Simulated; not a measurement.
# Au6Si3, PBE: a self-consistent calculation at fixed positions

Program: an electronic-structure code (development build), plane waves with its own PAW datasets. The cell is a known structure type with other elements put in, then strained and with its atoms displaced. It was generated, and needn't be a real material.

## Input

Lengths are in Å, energies in eV and positions fractional. Keys for the starting density, mixing and convergence are left out.

```yaml
crystal:
  lattice:
    - [3.362174, 5.912671, 0.054739]
    - [-3.363104, 5.913208, 0.018013]
    - [0.019409, 0.022198, 3.670626]
  atoms:
    - { symbol: Au, position: [0.277955, 0.727803, 0.039205] }
    - { symbol: Au, position: [0.726404, 0.9998, 0.001237] }
    - { symbol: Au, position: [0.971885, 0.255807, 0.938624] }
    - { symbol: Au, position: [0.591694, 0.368635, 0.558347] }
    - { symbol: Au, position: [0.368637, 0.989596, 0.529508] }
    - { symbol: Au, position: [0.9979, 0.592589, 0.491969] }
    - { symbol: Si, position: [0.356785, 0.343009, 0.087501] }
    - { symbol: Si, position: [0.687758, 0.687829, 0.994045] }
    - { symbol: Si, position: [0.014109, 0.95645, 0.427494] }
kpoints:
  mp_grid: { grid: [3, 3, 5], shift: [0.0, 0.0, 0.5] }
magnetization:
  spin_polarized: false
scf:
  occupations: { method: cold, width: 0.088 }
  lower_state_search: "off"
hamiltonian:
  pseudopotentials: { kind: paw }
  xc: pbe
basis:
  ecutwfc: 420
```

## Result

- Free energy: -80799.9759 eV per cell, -8977.7751 eV per atom (its zero depends on the PAW datasets)
- Energy extrapolated to zero smearing: -80799.9743 eV per cell
- Valence electrons: 126
- k-points at the start of the run: 23
- Spin: not polarised

Electrons near each atom are the smooth valence density's integral over a sphere (radii in Å: Au 1.40, Si 1.40). The spheres may overlap, only waves up to 11 Å⁻¹ are summed, and the values aren't ionic charges.

| Atom | Electrons |
|---|---|
| Au 1 | 18.23 |
| Au 2 | 18.23 |
| Au 3 | 17.97 |
| Au 4 | 18.04 |
| Au 5 | 17.92 |
| Au 6 | 17.98 |
| Si 7 | 3.65 |
| Si 8 | 3.60 |
| Si 9 | 3.99 |

Long-wave Fourier components of the smooth valence density, as its integral over the cell times exp(-iG·r), in electrons:

| h k l | d, Å | Re | Im |
|---|---|---|---|
| 1 1 0 | 5.913 | 7.94 | 0.71 |
| 0 1 0 | 5.846 | 5.16 | -1.11 |
| 1 0 0 | 5.845 | 2.36 | 0.18 |
| 0 0 1 | 3.670 | 1.22 | 6.80 |
| 1 2 0 | 3.401 | -20.5 | -9.79 |
| 2 1 0 | 3.400 | -32.0 | -5.90 |
| 1 -1 0 | 3.362 | -30.4 | -0.12 |
| 1 1 1 | 3.135 | 22.3 | 0.95 |
| 1 0 1 | 3.130 | 5.72 | 4.30 |
| 0 1 -1 | 3.113 | 3.47 | 1.51 |
| 0 1 1 | 3.104 | 24.3 | 1.02 |
| 1 1 -1 | 3.101 | 9.80 | -0.32 |
| 1 0 -1 | 3.087 | 15.4 | 6.06 |
| 2 2 0 | 2.956 | 2.06 | -0.28 |

This state isn't known to be the ground state.
